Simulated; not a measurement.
# F2TbSi2, PBE: a self-consistent calculation at fixed positions

Program: an electronic-structure code (development build), plane waves with its own PAW datasets. The cell is a known structure type with other elements put in, then strained and with its atoms displaced. It was generated, and needn't be a real material.

## Input

Lengths are in Å, energies in eV and positions fractional. Keys for the starting density, mixing and convergence are left out.

```yaml
crystal:
  lattice:
    - [0.005879, 3.983572, -0.00788]
    - [3.956541, 0.005879, -0.00069]
    - [1.982026, 2.004034, -4.712351]
  atoms:
    - { symbol: F, position: [0.741229, 0.241899, 0.491278] }
    - { symbol: F, position: [0.231398, 0.721846, 0.515863] }
    - { symbol: Tb, position: [0.990365, 0.989296, 0.004185] }
    - { symbol: Si, position: [0.359866, 0.363383, 0.264526] }
    - { symbol: Si, position: [0.622735, 0.623961, 0.734972] }
kpoints:
  mp_grid: { grid: [5, 5, 4], shift: [0.0, 0.0, 0.5] }
magnetization:
  spin_polarized: false
scf:
  occupations: { method: fermi_dirac }
  lower_state_search: "off"
hamiltonian:
  pseudopotentials: { kind: paw }
  xc: pbe
basis:
  ecutwfc: 420
```

## Result

- Free energy: -12824.8404 eV per cell, -2564.9681 eV per atom (its zero depends on the PAW datasets)
- Energy extrapolated to zero smearing: -12824.4412 eV per cell
- Valence electrons: 41
- k-points at the start of the run: 50
- Spin: not polarised

Electrons near each atom are the smooth valence density's integral over a sphere (radii in Å: F 0.96, Tb 1.40, Si 1.40). The spheres may overlap, only waves up to 11 Å⁻¹ are summed, and the values aren't ionic charges.

| Atom | Electrons |
|---|---|
| F 1 | 6.67 |
| F 2 | 6.67 |
| Tb 3 | 16.91 |
| Si 4 | 3.18 |
| Si 5 | 3.17 |

Long-wave Fourier components of the smooth valence density, as its integral over the cell times exp(-iG·r), in electrons:

| h k l | d, Å | Re | Im |
|---|---|---|---|
| 0 0 1 | 4.708 | 2.44 | -0.13 |
| 1 0 1 | 3.674 | 11.5 | 0.36 |
| 1 0 0 | 3.663 | 11.3 | 0.70 |
| 0 1 1 | 3.648 | 10.8 | 0.43 |
| 0 1 0 | 3.647 | 10.2 | 0.71 |
| 1 1 1 | 2.811 | 2.31 | -0.55 |
| 1 -1 0 | 2.803 | 2.19 | 0.23 |
| 1 0 2 | 2.470 | 9.40 | 0.08 |
| 1 0 -1 | 2.461 | 9.46 | 0.78 |
| 0 1 2 | 2.459 | 11.4 | 0.26 |
| 0 1 -1 | 2.458 | 11.8 | 1.15 |
| 1 1 2 | 2.417 | 18.9 | 2.17 |
| 1 -1 1 | 2.411 | 19.0 | -0.79 |
| 1 1 0 | 2.410 | 18.7 | 3.08 |

This state isn't known to be the ground state.
